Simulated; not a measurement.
# HoAs, r2SCAN: a self-consistent calculation at fixed positions

Program: an electronic-structure code (development build), plane waves with its own PAW datasets. The cell is a known structure type with other elements put in, then strained and with its atoms displaced. It was generated, and needn't be a real material.

## Input

Lengths are in Å, energies in eV and positions fractional. Keys for the starting density, mixing and convergence are left out.

```yaml
crystal:
  lattice:
    - [0.021428, 2.939961, 2.839487]
    - [2.984498, 0.064612, 2.796303]
    - [3.045461, 2.957741, 0.003648]
  atoms:
    - { symbol: Ho, position: [0.986936, 0.011949, 0.97888] }
    - { symbol: As, position: [0.485329, 0.509292, 0.514432] }
kpoints:
  mp_grid: { grid: [5, 6, 5], shift: [0.0, 0.5, 0.5] }
magnetization:
  spin_polarized: false
scf:
  occupations: { method: fermi_dirac }
  lower_state_search: standard
hamiltonian:
  pseudopotentials: { kind: paw }
  xc: r2scan
basis:
  ecutwfc: 500
```

## Result

- Free energy: -16195.5659 eV per cell, -8097.7830 eV per atom (its zero depends on the PAW datasets)
- Energy extrapolated to zero smearing: -16195.3889 eV per cell
- Valence electrons: 36
- k-points at the start of the run: 75
- Spin: not polarised

Electrons near each atom are the smooth valence density's integral over a sphere (radii in Å: Ho 1.40, As 1.40). The spheres may overlap, only waves up to 11 Å⁻¹ are summed, and the values aren't ionic charges.

| Atom | Electrons |
|---|---|
| Ho 1 | 18.86 |
| As 2 | 14.27 |

Long-wave Fourier components of the smooth valence density, as its integral over the cell times exp(-iG·r), in electrons:

| h k l | d, Å | Re | Im |
|---|---|---|---|
| 1 1 1 | 3.393 | 3.50 | 2.66 |
| 0 0 1 | 3.385 | 3.53 | 2.93 |
| 1 0 0 | 3.363 | 3.60 | 0.19 |
| 0 1 0 | 3.295 | 3.55 | -0.45 |
| 0 1 1 | 3.003 | 23.5 | -0.74 |
| 1 0 1 | 2.915 | 22.9 | 2.82 |
| 1 1 0 | 2.816 | 22.6 | 0.41 |
| 1 1 2 | 2.122 | 17.1 | 1.59 |
| 1 0 -1 | 2.068 | 16.9 | 0.84 |
| 1 -1 0 | 2.063 | 16.9 | 2.62 |
| 2 1 1 | 2.042 | 16.6 | 2.37 |
| 1 2 1 | 2.040 | 16.8 | -0.21 |
| 0 1 -1 | 2.009 | 16.3 | -1.71 |
| 0 1 2 | 1.813 | 1.95 | 3.09 |

This state isn't known to be the ground state.
